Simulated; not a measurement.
# Mg2Sb2Sr, r2SCANh: a self-consistent calculation at fixed positions

Program: an electronic-structure code (development build), plane waves with its own PAW datasets. The cell is strained, with displaced atoms. It was generated, and needn't be a real material.

## Input

Lengths are in Å, energies in eV and positions fractional. Keys for the starting density, mixing and convergence are left out.

```yaml
crystal:
  lattice:
    - [4.742895, 0.000833, -0.014219]
    - [-2.370726, 4.167872, 0.086586]
    - [-0.023689, 0.152888, 7.806442]
  atoms:
    - { symbol: Mg, position: [0.334641, 0.669195, 0.634052] }
    - { symbol: Mg, position: [0.688982, 0.34853, 0.375305] }
    - { symbol: Sb, position: [0.342506, 0.679661, 0.251827] }
    - { symbol: Sb, position: [0.664994, 0.329294, 0.743836] }
    - { symbol: Sr, position: [0.000212, 0.0008, 0.006936] }
kpoints:
  mp_grid: { grid: [3, 3, 1], shift: [0, 0, 0] }
magnetization:
  spin_polarized: false
scf:
  occupations: { method: methfessel_paxton, width: 0.1033 }
hamiltonian:
  pseudopotentials: { kind: paw }
  xc: r2scanh
basis:
  ecutwfc: 500
```

## Result

The hybrid ran on the mesh above. Its free energy and density were then corrected to a 5×4×3 mesh, by adding the change that an r2SCAN run showed between the two meshes.

- Free energy: -20410.6224 eV per cell, -4082.1245 eV per atom (its zero depends on the PAW datasets)
- Valence electrons: 60
- k-points at the start of the run: 5
- Spin: not polarised

Electrons near each atom are the smooth valence density's integral over a sphere (radii in Å: Mg 1.40, Sb 1.40, Sr 1.40). The spheres may overlap, only waves up to 11 Å⁻¹ are summed, and the values aren't ionic charges.

| Atom | Electrons |
|---|---|
| Mg 1 | 8.82 |
| Mg 2 | 8.82 |
| Sb 3 | 13.28 |
| Sb 4 | 13.28 |
| Sr 5 | 7.98 |

Long-wave Fourier components of the smooth valence density, as the integral over the cell of the density times exp(-iG·r), in electrons:

| h k l | d, Å | Re | Im |
|---|---|---|---|
| 0 0 1 | 7.802 | -4.86 | -0.01 |
| 0 1 0 | 4.166 | -12.5 | 0.73 |
| 1 0 0 | 4.123 | -12.6 | 0.79 |
| 1 -1 0 | 4.121 | -13.7 | 0.12 |
| 0 0 2 | 3.901 | -16.6 | -1.07 |
| 0 1 1 | 3.735 | 21.0 | -0.23 |
| 1 -1 -1 | 3.681 | 3.00 | 0.60 |
| 1 0 1 | 3.666 | 2.74 | -1.59 |
| 1 0 -1 | 3.624 | 18.1 | -0.19 |
| 0 1 -1 | 3.617 | 2.32 | 0.59 |
| 1 -1 1 | 3.608 | 19.5 | 0.30 |
| 0 1 2 | 2.904 | 23.6 | -1.81 |
| 1 -1 -2 | 2.868 | 2.55 | -0.28 |
| 1 0 2 | 2.853 | 2.13 | 1.26 |

This state isn't known to be the ground state.
